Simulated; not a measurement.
# I2Li2Lu2, r2SCAN: a self-consistent calculation at fixed positions

Program: an electronic-structure code (development build), plane waves with its own PAW datasets. The cell is a known structure type with other elements put in, then strained and with its atoms displaced. It was generated, and needn't be a real material.

## Input

Lengths are in Å, energies in eV and positions fractional. Keys for the starting density, mixing and convergence are left out.

```yaml
crystal:
  lattice:
    - [4.60684, 0.089926, -0.021032]
    - [0.089926, 4.738903, 0.019301]
    - [-0.033541, 0.03078, 7.314222]
  atoms:
    - { symbol: I, position: [0.248877, 0.281796, 0.198764] }
    - { symbol: I, position: [0.756452, 0.768166, 0.808889] }
    - { symbol: Li, position: [0.714856, 0.275164, 0.997185] }
    - { symbol: Li, position: [0.257052, 0.757475, 0.006499] }
    - { symbol: Lu, position: [0.227231, 0.276048, 0.683664] }
    - { symbol: Lu, position: [0.769445, 0.741495, 0.304] }
kpoints:
  mp_grid: { grid: [4, 4, 3], shift: [0.5, 0.0, 0.5] }
magnetization:
  spin_polarized: false
scf:
  occupations: { method: fermi_dirac }
  lower_state_search: "off"
hamiltonian:
  pseudopotentials: { kind: paw }
  xc: r2scan
total_charge: -2
basis:
  ecutwfc: 500
```

## Result

- Free energy: -44931.8662 eV per cell, -7488.6444 eV per atom (its zero depends on the PAW datasets)
- Energy extrapolated to zero smearing: -44931.7720 eV per cell
- Valence electrons: 92
- k-points at the start of the run: 24
- Spin: not polarised

Electrons near each atom are the smooth valence density's integral over a sphere (radii in Å: I 1.40, Li 1.40, Lu 1.40). The spheres may overlap, only waves up to 11 Å⁻¹ are summed, and the values aren't ionic charges.

| Atom | Electrons |
|---|---|
| I 1 | 15.23 |
| I 2 | 15.22 |
| Li 3 | 3.01 |
| Li 4 | 3.01 |
| Lu 5 | 22.86 |
| Lu 6 | 22.89 |

Long-wave Fourier components of the smooth valence density, as its integral over the cell times exp(-iG·r), in electrons:

| h k l | d, Å | Re | Im |
|---|---|---|---|
| 0 0 1 | 7.314 | -1.40 | -0.98 |
| 0 1 0 | 4.736 | -5.96 | 0.46 |
| 1 0 0 | 4.604 | 5.50 | 0.00 |
| 0 1 1 | 3.991 | 14.7 | 3.61 |
| 0 1 -1 | 3.960 | -12.5 | 0.27 |
| 1 0 -1 | 3.913 | -15.3 | 1.20 |
| 1 0 1 | 3.880 | 10.6 | 2.50 |
| 0 0 2 | 3.657 | -41.2 | -1.37 |
| 1 1 0 | 3.367 | -54.0 | 5.40 |
| 1 -1 0 | 3.240 | 52.0 | 4.51 |
| 1 1 -1 | 3.059 | 8.30 | 0.13 |
| 1 1 1 | 3.057 | 10.6 | 1.16 |
| 1 -1 -1 | 2.976 | -2.49 | 0.06 |
| 1 -1 1 | 2.948 | -14.9 | -1.73 |

This state isn't known to be the ground state.
